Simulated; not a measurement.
# Re2Ti2O6, PBE +U: a self-consistent calculation at fixed positions

Program: an electronic-structure code (development build), plane waves with its own PAW datasets. The cell is a known structure type with other elements put in, at an estimated volume. It was generated, and needn't be a real material.

## Input

Lengths are in Å, energies in eV and positions fractional. Keys for the starting density, mixing and convergence are left out.

```yaml
crystal:
  lattice:
    - [2.62661075, 4.54942014, 0.0]
    - [-2.62661075, 4.54942014, 0.0]
    - [-2.62661075, 1.51646967, 4.84725442]
  atoms:
    - { symbol: Re, position: [0.35537, 0.28926, 0.06611] }
    - { symbol: Re, position: [0.64463, 0.71074, 0.93389] }
    - { symbol: Ti, position: [0.1464, 0.7072, 0.4392] }
    - { symbol: Ti, position: [0.8536, 0.2928, 0.5608] }
    - { symbol: O, position: [0.56249, 0.21577, 0.73518] }
    - { symbol: O, position: [0.22174, 0.82731, 0.73518] }
    - { symbol: O, position: [0.95095, 0.48656, 0.73518] }
    - { symbol: O, position: [0.43751, 0.78423, 0.26482] }
    - { symbol: O, position: [0.77826, 0.17269, 0.26482] }
    - { symbol: O, position: [0.04905, 0.51344, 0.26482] }
kpoints:
  mp_grid: { grid: [4, 5, 4], shift: [0.0, 0.5, 0.5] }
magnetization:
  spin_polarized: true
scf:
  occupations: { method: fermi_dirac }
hamiltonian:
  pseudopotentials: { kind: paw }
  xc: pbe
  hubbard:
    projectors: all-electron-ortho-atomic
    sites: [{ species: Re, l: d, u_eff: 3.25 }]
basis:
  ecutwfc: 420
```

## Result

- Free energy: -30135.9048 eV per cell, -3013.5905 eV per atom (its zero depends on the PAW datasets)
- Energy extrapolated to zero smearing: -30135.8172 eV per cell
- Valence electrons: 90
- k-points at the start of the run: 40 (the crystal's symmetry wasn't imposed)
- Spin: collinear
- Total spin moment of the cell: about 2.1 μB

Electrons near each atom are the smooth valence density's integral over a sphere (radii in Å: Re 1.40, Ti 1.40, O 0.95). The spheres may overlap, only waves up to 11 Å⁻¹ are summed, and the values aren't ionic charges. The spin moments are the program's own, from other spheres that don't overlap.

| Atom | Electrons | Spin moment, μB |
|---|---|---|
| Re 1 | 13.43 | 0.97 |
| Re 2 | 13.51 | 0.78 |
| Ti 3 | 11.62 | -0.30 |
| Ti 4 | 11.62 | -0.29 |
| O 5 | 5.73 | 0.03 |
| O 6 | 5.73 | 0.03 |
| O 7 | 5.72 | 0.03 |
| O 8 | 5.73 | 0.04 |
| O 9 | 5.73 | 0.03 |
| O 10 | 5.73 | 0.04 |

Long-wave Fourier components of the smooth valence density, as its integral over the cell times exp(-iG·r), in electrons:

| h k l | d, Å | Re | Im |
|---|---|---|---|
| 0 0 1 | 4.847 | 0.55 | 0.03 |
| 0 1 1 | 4.342 | -0.30 | -0.01 |
| 1 0 0 | 4.342 | -0.29 | 0.06 |
| 1 1 0 | 4.342 | -0.31 | -0.07 |
| 0 1 0 | 3.857 | -12.6 | 0.09 |
| 1 0 -1 | 3.857 | -12.6 | -0.01 |
| 1 1 1 | 3.857 | -12.6 | -0.07 |
| 1 1 -1 | 2.840 | -23.1 | -0.05 |
| 0 1 2 | 2.840 | -23.1 | -0.03 |
| 1 0 1 | 2.840 | -23.1 | 0.04 |
| 1 -1 -1 | 2.627 | 15.3 | -0.02 |
| 1 2 1 | 2.627 | 15.4 | -0.01 |
| 2 1 0 | 2.627 | 15.3 | 0.00 |
| 0 1 -1 | 2.450 | -0.35 | 0.11 |

This state isn't known to be the ground state.
